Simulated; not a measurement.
# Li4Si2Ba2B, PBE: a self-consistent calculation at fixed positions

Program: an electronic-structure code (development build), plane waves with its own PAW datasets. The cell is a crystal's, with a point defect. It was generated, and needn't be a real material.

## Input

Lengths are in Å, energies in eV and positions fractional. Keys for the starting density, mixing and convergence are left out.

```yaml
crystal:
  lattice:
    - [5.123468, 0.006286, 0.228354]
    - [0.008952, 6.989654, -0.075736]
    - [0.301099, -0.070126, 6.279576]
  atoms:
    - { symbol: Li, position: [0.044855, 0.245011, 0.605401] }
    - { symbol: Li, position: [0.994289, 0.759977, 0.601927] }
    - { symbol: Li, position: [0.489234, 0.237645, 0.398073] }
    - { symbol: Li, position: [0.51265, 0.774424, 0.381041] }
    - { symbol: Si, position: [0.025514, 0.518832, 0.314714] }
    - { symbol: Si, position: [0.472902, 0.010503, 0.696225] }
    - { symbol: Ba, position: [0.987148, 0.004548, 0.082757] }
    - { symbol: Ba, position: [0.498939, 0.50951, 0.88091] }
    - { symbol: B, position: [0.613191, 0.004854, 0.454109] }
kpoints:
  mp_grid: { grid: [4, 3, 3], shift: [0.0, 0.5, 0.0] }
magnetization:
  spin_polarized: false
scf:
  occupations: { method: cold, width: 0.0635 }
  lower_state_search: "off"
hamiltonian:
  pseudopotentials: { kind: paw }
  xc: pbe
basis:
  ecutwfc: 420
```

## Result

- Free energy: -14142.9088 eV per cell, -1571.4343 eV per atom (its zero depends on the PAW datasets)
- Energy extrapolated to zero smearing: -14142.9083 eV per cell
- Valence electrons: 43
- k-points at the start of the run: 19
- Spin: not polarised

Electrons near each atom are the smooth valence density's integral over a sphere (radii in Å: Li 1.40, Si 1.40, Ba 1.40, B 1.15). The spheres may overlap, only waves up to 11 Å⁻¹ are summed, and the values aren't ionic charges.

| Atom | Electrons |
|---|---|
| Li 1 | 2.57 |
| Li 2 | 2.64 |
| Li 3 | 3.08 |
| Li 4 | 3.11 |
| Si 5 | 2.94 |
| Si 6 | 3.81 |
| Ba 7 | 7.38 |
| Ba 8 | 7.33 |
| B 9 | 3.13 |

Long-wave Fourier components of the smooth valence density, as its integral over the cell times exp(-iG·r), in electrons:

| h k l | d, Å | Re | Im |
|---|---|---|---|
| 0 1 0 | 6.988 | 3.51 | 0.32 |
| 0 0 1 | 6.259 | -0.95 | 0.28 |
| 1 0 0 | 5.107 | -1.82 | 0.59 |
| 0 1 -1 | 4.715 | -2.08 | 3.70 |
| 0 1 1 | 4.612 | -1.47 | -3.18 |
| 1 0 1 | 4.149 | 3.31 | -4.90 |
| 1 1 0 | 4.131 | 3.42 | 2.00 |
| 1 -1 0 | 4.115 | 5.26 | 1.83 |
| 1 0 -1 | 3.789 | 0.99 | 3.11 |
| 1 -1 1 | 3.586 | 10.5 | 1.66 |
| 1 1 1 | 3.550 | 11.8 | -0.32 |
| 0 2 0 | 3.494 | 6.01 | -1.07 |
| 1 1 -1 | 3.354 | 8.67 | -2.64 |
| 1 -1 -1 | 3.308 | 7.20 | -1.81 |

This state isn't known to be the ground state.
